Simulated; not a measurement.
# S2TlCr, r2SCAN: a self-consistent calculation at fixed positions

Program: an electronic-structure code (development build), plane waves with its own PAW datasets. The cell is a crystal's, with a point defect. It was generated, and needn't be a real material.

## Input

Lengths are in Å, energies in eV and positions fractional. Keys for the starting density, mixing and convergence are left out.

```yaml
crystal:
  lattice:
    - [3.649152, 0.043581, -0.069196]
    - [-1.954899, 0.893365, 7.467366]
    - [-1.862319, -3.128091, 0.085034]
  atoms:
    - { symbol: S, position: [0.328531, 0.50207, 0.129804] }
    - { symbol: Tl, position: [0.791731, 0.181584, 0.395772] }
    - { symbol: Cr, position: [0.979563, 0.008006, 0.992766], spin: 3.0 }
    - { symbol: S, position: [0.209228, 0.826136, 0.620041] }
kpoints:
  mp_grid: { grid: [6, 3, 6], shift: [0.0, 0.0, 0.5] }
magnetization:
  spin_polarized: true
scf:
  occupations: { method: fermi_dirac }
hamiltonian:
  pseudopotentials: { kind: paw }
  xc: r2scan
basis:
  ecutwfc: 500
```

## Result

- Free energy: -16650.7686 eV per cell, -4162.6922 eV per atom (its zero depends on the PAW datasets)
- Energy extrapolated to zero smearing: -16650.7309 eV per cell
- Valence electrons: 39
- k-points at the start of the run: 54
- Spin: collinear
- Total spin moment of the cell: about 2.5 μB

Electrons near each atom are the smooth valence density's integral over a sphere (radii in Å: S 1.32, Tl 1.40, Cr 1.40). The spheres may overlap, only waves up to 11 Å⁻¹ are summed, and the values aren't ionic charges. The spin moments are the program's own, from other spheres that don't overlap.

| Atom | Electrons | Spin moment, μB |
|---|---|---|
| S 1 | 4.88 | -0.68 |
| Tl 2 | 11.52 | 0.03 |
| Cr 3 | 13.55 | 3.02 |
| S 4 | 5.23 | -0.20 |

Long-wave Fourier components of the smooth valence density, as the integral over the cell of the density times exp(-iG·r), in electrons:

| h k l | d, Å | Re | Im |
|---|---|---|---|
| 0 1 0 | 7.443 | 14.8 | -6.33 |
| 0 2 0 | 3.721 | 6.66 | -4.63 |
| 1 0 -1 | 3.124 | 2.47 | -4.63 |
| 1 -1 -1 | 3.095 | 10.4 | -0.42 |
| 1 -1 0 | 3.090 | 3.19 | 6.75 |
| 0 0 1 | 3.088 | 3.79 | -3.92 |
| 1 0 0 | 2.986 | 10.5 | 3.11 |
| 0 1 -1 | 2.967 | 9.71 | 1.48 |
| 0 1 1 | 2.750 | -0.21 | 3.66 |
| 1 -2 0 | 2.738 | -0.06 | -1.74 |
| 1 1 -1 | 2.704 | 0.79 | 3.97 |
| 1 -2 -1 | 2.651 | 16.7 | -0.68 |
| 1 1 0 | 2.535 | 16.4 | 2.71 |
| 0 2 -1 | 2.512 | 16.5 | 0.79 |

This state isn't known to be the ground state.
